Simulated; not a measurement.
# K2La2Sb2, a composed functional: a self-consistent calculation at fixed positions

Program: an electronic-structure code (development build), plane waves with its own PAW datasets. The cell is a known structure type with other elements put in, at an estimated volume. It was generated, and needn't be a real material.

## Input

Lengths are in Å, energies in eV and positions fractional. Keys for the starting density, mixing and convergence are left out.

```yaml
crystal:
  lattice:
    - [4.851329, 0.0, 0.0]
    - [-2.425665, 4.20138, 0.0]
    - [0.0, 0.0, 11.220035]
  atoms:
    - { symbol: K, position: [0.0, 0.0, 0.0] }
    - { symbol: K, position: [0.0, 0.0, 0.5] }
    - { symbol: La, position: [0.3333, 0.6667, 0.75] }
    - { symbol: La, position: [0.6666, 0.3333, 0.25] }
    - { symbol: Sb, position: [0.3333, 0.6667, 0.25] }
    - { symbol: Sb, position: [0.6666, 0.3333, 0.75] }
kpoints:
  mp_grid: { grid: [4, 4, 2], shift: [0.0, 0.0, 0.5] }
magnetization:
  spin_polarized: false
scf:
  occupations: { method: fermi_dirac, width: 0.1346 }
  lower_state_search: "off"
hamiltonian:
  pseudopotentials: { kind: paw }
  xc: { exchange: { b88: 0.3, rpw86: 0.7 }, correlation: pbe }
basis:
  ecutwfc: 420
```

## Result

- Free energy: -28749.5249 eV per cell, -4791.5875 eV per atom (its zero depends on the PAW datasets)
- Energy extrapolated to zero smearing: -28749.3975 eV per cell
- Valence electrons: 70
- k-points at the start of the run: 7
- Spin: not polarised

Electrons near each atom are the smooth valence density's integral over a sphere (radii in Å: K 1.40, La 1.40, Sb 1.40). The spheres may overlap, only waves up to 11 Å⁻¹ are summed, and the values aren't ionic charges.

| Atom | Electrons |
|---|---|
| K 1 | 7.84 |
| K 2 | 7.84 |
| La 3 | 8.43 |
| La 4 | 8.43 |
| Sb 5 | 13.48 |
| Sb 6 | 13.48 |

Long-wave Fourier components of the smooth valence density, as its integral over the cell times exp(-iG·r), in electrons:

| h k l | d, Å | Re | Im |
|---|---|---|---|
| 0 0 2 | 5.610 | -26.8 | 0.00 |
| 0 1 0 | 4.201 | -4.77 | 0.00 |
| 1 0 0 | 4.201 | -4.78 | -0.01 |
| 1 -1 0 | 4.201 | -4.78 | -0.01 |
| 0 1 1 | 3.935 | 8.86 | 0.00 |
| 0 1 -1 | 3.935 | -8.86 | 0.00 |
| 1 -1 1 | 3.935 | 8.85 | 0.00 |
| 1 -1 -1 | 3.935 | -8.85 | 0.00 |
| 1 0 1 | 3.935 | -8.85 | 0.00 |
| 1 0 -1 | 3.935 | 8.85 | 0.00 |
| 0 1 2 | 3.363 | 25.6 | 0.00 |
| 0 1 -2 | 3.363 | 25.6 | 0.00 |
| 1 -1 2 | 3.363 | 25.6 | 0.00 |
| 1 -1 -2 | 3.363 | 25.6 | 0.00 |

This state isn't known to be the ground state.
